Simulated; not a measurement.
# Tl6I2Ge2, a composed functional: a self-consistent calculation at fixed positions

Program: an electronic-structure code (development build), plane waves with its own PAW datasets. The cell is a known structure type with other elements put in, then strained and with its atoms displaced. It was generated, and needn't be a real material.

## Input

Lengths are in Å, energies in eV and positions fractional. Keys for the starting density, mixing and convergence are left out.

```yaml
crystal:
  lattice:
    - [3.650051, 6.327924, 0.003621]
    - [-3.655899, 6.331301, 0.000157]
    - [0.003083, 0.001941, 6.50504]
  atoms:
    - { symbol: Tl, position: [0.133549, 0.181449, 0.234023] }
    - { symbol: Tl, position: [0.824973, 0.3152, 0.718981] }
    - { symbol: Tl, position: [0.703473, 0.17063, 0.239494] }
    - { symbol: Tl, position: [0.818879, 0.835327, 0.753914] }
    - { symbol: Tl, position: [0.163639, 0.69725, 0.266227] }
    - { symbol: Tl, position: [0.329737, 0.869845, 0.744974] }
    - { symbol: I, position: [0.685332, 0.621229, 0.263511] }
    - { symbol: I, position: [0.347991, 0.327953, 0.755649] }
    - { symbol: Ge, position: [0.983662, 0.032733, 0.996014] }
    - { symbol: Ge, position: [0.987903, 0.00787, 0.499574] }
kpoints:
  mp_grid: { grid: [2, 2, 2], shift: [0, 0, 0] }
magnetization:
  spin_polarized: false
scf:
  occupations: { method: fermi_dirac, width: 0.1148 }
hamiltonian:
  pseudopotentials: { kind: paw }
  xc:
    exchange: pbe
    correlation: pbe
    exx: { coeff: 0.294, omega: 0.252 }
basis:
  ecutwfc: 420
```

## Result

The hybrid ran on the mesh above. Its free energy and density were then corrected to a 3×3×3 mesh, by adding the change that a PBE run showed between the two meshes.

- Free energy: -92313.7651 eV per cell, -9231.3765 eV per atom (its zero depends on the PAW datasets)
- Valence electrons: 140
- k-points at the start of the run: 8
- Spin: not polarised

Electrons near each atom are the smooth valence density's integral over a sphere (radii in Å: Tl 1.40, I 1.40, Ge 1.40). The spheres may overlap, only waves up to 11 Å⁻¹ are summed, and the values aren't ionic charges.

| Atom | Electrons |
|---|---|
| Tl 1 | 11.42 |
| Tl 2 | 11.44 |
| Tl 3 | 11.49 |
| Tl 4 | 11.27 |
| Tl 5 | 11.34 |
| Tl 6 | 11.30 |
| I 7 | 15.09 |
| I 8 | 15.07 |
| Ge 9 | 13.39 |
| Ge 10 | 13.43 |

Long-wave Fourier components of the smooth valence density, as its integral over the cell times exp(-iG·r), in electrons:

| h k l | d, Å | Re | Im |
|---|---|---|---|
| 0 0 1 | 6.505 | -2.24 | 0.26 |
| 0 1 0 | 6.330 | 22.2 | -8.00 |
| 1 1 0 | 6.330 | 27.9 | -5.29 |
| 1 0 0 | 6.325 | 24.8 | 6.82 |
| 0 1 -1 | 4.538 | -4.18 | -9.45 |
| 1 1 1 | 4.538 | -12.2 | -5.89 |
| 1 0 1 | 4.537 | 7.64 | -8.57 |
| 0 1 1 | 4.535 | 8.18 | 2.16 |
| 1 1 -1 | 4.535 | 8.55 | 7.29 |
| 1 0 -1 | 4.532 | -8.64 | 5.47 |
| 1 2 0 | 3.655 | 26.7 | -4.48 |
| 1 -1 0 | 3.653 | 27.2 | 0.23 |
| 2 1 0 | 3.653 | 29.8 | 1.83 |
| 0 0 2 | 3.252 | -44.9 | -0.73 |

This state isn't known to be the ground state.
